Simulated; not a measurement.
# Ba2Si2Zn2, a composed functional +U: a self-consistent calculation at fixed positions

Program: an electronic-structure code (development build), plane waves with its own PAW datasets. The cell matches entry 1527803 of the Crystallography Open Database, at 0.976 times its volume per atom.

## Input

Lengths are in Å, energies in eV and positions fractional. Keys for the starting density, mixing and convergence are left out.

```yaml
crystal:
  lattice:
    - [2.17596, 3.76887, 0.0]
    - [-2.17596, 3.76887, 0.0]
    - [0.0, 0.0, 9.605572]
  atoms:
    - { symbol: Ba, position: [0.0, 0.0, 0.0] }
    - { symbol: Ba, position: [0.0, 0.0, 0.5] }
    - { symbol: Si, position: [0.3333, 0.3334, 0.25] }
    - { symbol: Si, position: [0.6666, 0.6667, 0.75] }
    - { symbol: Zn, position: [0.3333, 0.3334, 0.75] }
    - { symbol: Zn, position: [0.6666, 0.6667, 0.25] }
kpoints:
  mp_grid: { grid: [5, 5, 2], shift: [0.0, 0.0, 0.5] }
magnetization:
  spin_polarized: false
scf:
  occupations: { method: fermi_dirac }
  lower_state_search: "off"
hamiltonian:
  pseudopotentials: { kind: paw }
  xc: { exchange: slater, correlation: pbe }
  hubbard:
    projectors: all-electron-ortho-atomic
    sites: [{ species: Zn, l: d, u_eff: 2.26 }]
basis:
  ecutwfc: 420
```

## Result

- Free energy: -19048.2183 eV per cell, -3174.7031 eV per atom (its zero depends on the PAW datasets)
- Energy extrapolated to zero smearing: -19048.1674 eV per cell
- Valence electrons: 52
- k-points at the start of the run: 9
- Spin: not polarised

Electrons near each atom are the smooth valence density's integral over a sphere (radii in Å: Ba 1.40, Si 1.40, Zn 1.40). The spheres may overlap, only waves up to 11 Å⁻¹ are summed, and the values aren't ionic charges.

| Atom | Electrons |
|---|---|
| Ba 1 | 7.36 |
| Ba 2 | 7.36 |
| Si 3 | 3.19 |
| Si 4 | 3.19 |
| Zn 5 | 11.35 |
| Zn 6 | 11.35 |

Eigenvalues of the Hubbard occupation matrices (for one spin):

- Zn 5 3d: 0.99 0.99 1.00 1.00 1.00
- Zn 6 3d: 0.99 0.99 1.00 1.00 1.00

Long-wave Fourier components of the smooth valence density, as its integral over the cell times exp(-iG·r), in electrons:

| h k l | d, Å | Re | Im |
|---|---|---|---|
| 0 0 2 | 4.803 | -13.1 | 0.00 |
| 0 1 0 | 3.769 | -1.52 | 0.00 |
| 1 0 0 | 3.769 | -1.52 | 0.00 |
| 1 1 0 | 3.769 | -1.51 | 0.00 |
| 0 1 1 | 3.509 | 13.0 | 0.00 |
| 0 1 -1 | 3.509 | -13.0 | 0.00 |
| 1 0 1 | 3.509 | 13.0 | 0.00 |
| 1 0 -1 | 3.509 | -13.0 | 0.00 |
| 1 1 1 | 3.509 | -13.0 | 0.00 |
| 1 1 -1 | 3.509 | 13.0 | 0.00 |
| 0 1 2 | 2.965 | 16.0 | 0.00 |
| 0 1 -2 | 2.965 | 16.0 | 0.00 |
| 1 0 2 | 2.965 | 16.0 | 0.00 |
| 1 0 -2 | 2.965 | 16.0 | 0.00 |

This state isn't known to be the ground state.
